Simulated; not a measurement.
# TmRh2GeSi, PBE: a self-consistent calculation at fixed positions

Program: an electronic-structure code (development build), plane waves with its own PAW datasets. The cell is a crystal's, with a point defect. It was generated, and needn't be a real material.

## Input

Lengths are in Å, energies in eV and positions fractional. Keys for the starting density, mixing and convergence are left out.

```yaml
crystal:
  lattice:
    - [0.029753, 4.005295, 0.001449]
    - [3.991928, 0.029753, 0.053502]
    - [1.944151, 2.015718, -4.88075]
  atoms:
    - { symbol: Tm, position: [0.018245, 0.017982, 0.994736] }
    - { symbol: Rh, position: [0.729585, 0.261576, 0.506777] }
    - { symbol: Rh, position: [0.265048, 0.764097, 0.488754] }
    - { symbol: Ge, position: [0.380841, 0.386254, 0.241857] }
    - { symbol: Si, position: [0.640597, 0.615128, 0.741414] }
kpoints:
  mp_grid: { grid: [5, 5, 4], shift: [0.5, 0.5, 0.0] }
magnetization:
  spin_polarized: false
scf:
  occupations: { method: fermi_dirac }
  lower_state_search: "off"
hamiltonian:
  pseudopotentials: { kind: paw }
  xc: pbe
basis:
  ecutwfc: 420
```

## Result

- Free energy: -30652.0182 eV per cell, -6130.4036 eV per atom (its zero depends on the PAW datasets)
- Energy extrapolated to zero smearing: -30651.8243 eV per cell
- Valence electrons: 75
- k-points at the start of the run: 51
- Spin: not polarised

Electrons near each atom are the smooth valence density's integral over a sphere (radii in Å: Tm 1.40, Rh 1.40, Ge 1.40, Si 1.40). The spheres may overlap, only waves up to 11 Å⁻¹ are summed, and the values aren't ionic charges.

| Atom | Electrons |
|---|---|
| Tm 1 | 20.91 |
| Rh 2 | 16.75 |
| Rh 3 | 16.72 |
| Ge 4 | 13.70 |
| Si 5 | 4.18 |

Long-wave Fourier components of the smooth valence density, as its integral over the cell times exp(-iG·r), in electrons:

| h k l | d, Å | Re | Im |
|---|---|---|---|
| 0 0 1 | 4.907 | -8.35 | -9.13 |
| 0 1 0 | 3.732 | 8.21 | -7.92 |
| 1 0 0 | 3.709 | 5.66 | -8.04 |
| 1 0 1 | 3.708 | 9.86 | 4.92 |
| 0 1 1 | 3.662 | 10.2 | 4.89 |
| 1 1 1 | 2.848 | 4.85 | -2.43 |
| 1 -1 0 | 2.806 | 5.29 | -1.84 |
| 0 1 -1 | 2.564 | 18.8 | -8.45 |
| 1 0 -1 | 2.534 | 23.1 | -8.43 |
| 1 0 2 | 2.533 | 20.3 | 5.47 |
| 0 1 2 | 2.497 | 18.4 | 5.44 |
| 1 1 0 | 2.484 | 32.1 | 3.75 |
| 1 -1 1 | 2.456 | 32.0 | -5.60 |
| 0 0 2 | 2.453 | 22.1 | 0.43 |

This state isn't known to be the ground state.
